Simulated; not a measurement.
# C2F2O4Pb2, PBE: a self-consistent calculation at fixed positions

Program: an electronic-structure code (development build), plane waves with its own PAW datasets. The cell is disordered. It was generated, and needn't be a real material.

## Input

Lengths are in Å, energies in eV and positions fractional. Keys for the starting density, mixing and convergence are left out.

```yaml
crystal:
  lattice:
    - [4.476827, -0.183178, 0.775977]
    - [-0.56296, 5.348952, -0.396649]
    - [0.303464, 0.284519, 6.029469]
  atoms:
    - { symbol: C, position: [0.519713, 0.203001, 0.763352] }
    - { symbol: C, position: [0.853011, 0.960777, 0.923841] }
    - { symbol: F, position: [0.980882, 0.884321, 0.244471] }
    - { symbol: F, position: [0.570335, 0.790176, 0.396072] }
    - { symbol: O, position: [0.884724, 0.562725, 0.574355] }
    - { symbol: O, position: [0.329248, 0.316892, 0.499074] }
    - { symbol: O, position: [0.177158, 0.20465, 0.073485] }
    - { symbol: O, position: [0.39609, 0.026794, 0.264354] }
    - { symbol: Pb, position: [0.720273, 0.454436, 0.114259] }
    - { symbol: Pb, position: [0.342828, 0.695772, 0.800955] }
kpoints:
  mp_grid: { grid: [4, 4, 3], shift: [0.5, 0.0, 0.5] }
magnetization:
  spin_polarized: false
scf:
  occupations: { method: fermi_dirac }
  lower_state_search: "off"
hamiltonian:
  pseudopotentials: { kind: paw }
  xc: pbe
basis:
  ecutwfc: 420
```

## Result

- Free energy: -28172.6803 eV per cell, -2817.2680 eV per atom (its zero depends on the PAW datasets)
- Energy extrapolated to zero smearing: -28172.5433 eV per cell
- Valence electrons: 74
- k-points at the start of the run: 24
- Spin: not polarised

Electrons near each atom are the smooth valence density's integral over a sphere (radii in Å: C 1.06, F 0.96, O 0.95, Pb 1.40). The spheres may overlap, only waves up to 11 Å⁻¹ are summed, and the values aren't ionic charges.

| Atom | Electrons |
|---|---|
| C 1 | 2.97 |
| C 2 | 2.98 |
| F 3 | 6.54 |
| F 4 | 6.57 |
| O 5 | 5.26 |
| O 6 | 5.24 |
| O 7 | 5.32 |
| O 8 | 5.18 |
| Pb 9 | 11.79 |
| Pb 10 | 11.80 |

Long-wave Fourier components of the smooth valence density, as its integral over the cell times exp(-iG·r), in electrons:

| h k l | d, Å | Re | Im |
|---|---|---|---|
| 0 0 1 | 5.899 | 4.29 | -7.75 |
| 0 1 0 | 5.328 | -4.13 | 6.53 |
| 1 0 0 | 4.386 | -8.14 | -1.20 |
| 0 1 1 | 3.958 | -3.39 | -12.7 |
| 1 0 1 | 3.951 | 11.9 | -1.62 |
| 0 1 -1 | 3.950 | 4.71 | 3.35 |
| 1 -1 0 | 3.671 | 4.89 | -7.50 |
| 1 -1 1 | 3.402 | -10.9 | -12.0 |
| 1 0 -1 | 3.205 | -2.61 | 4.50 |
| 1 1 0 | 3.159 | -2.45 | -7.61 |
| 1 1 1 | 2.986 | 5.42 | 1.67 |
| 0 0 2 | 2.949 | -4.13 | -1.96 |
| 1 -1 -1 | 2.893 | 9.73 | 6.31 |
| 1 0 2 | 2.736 | 9.41 | -5.49 |

This state isn't known to be the ground state.
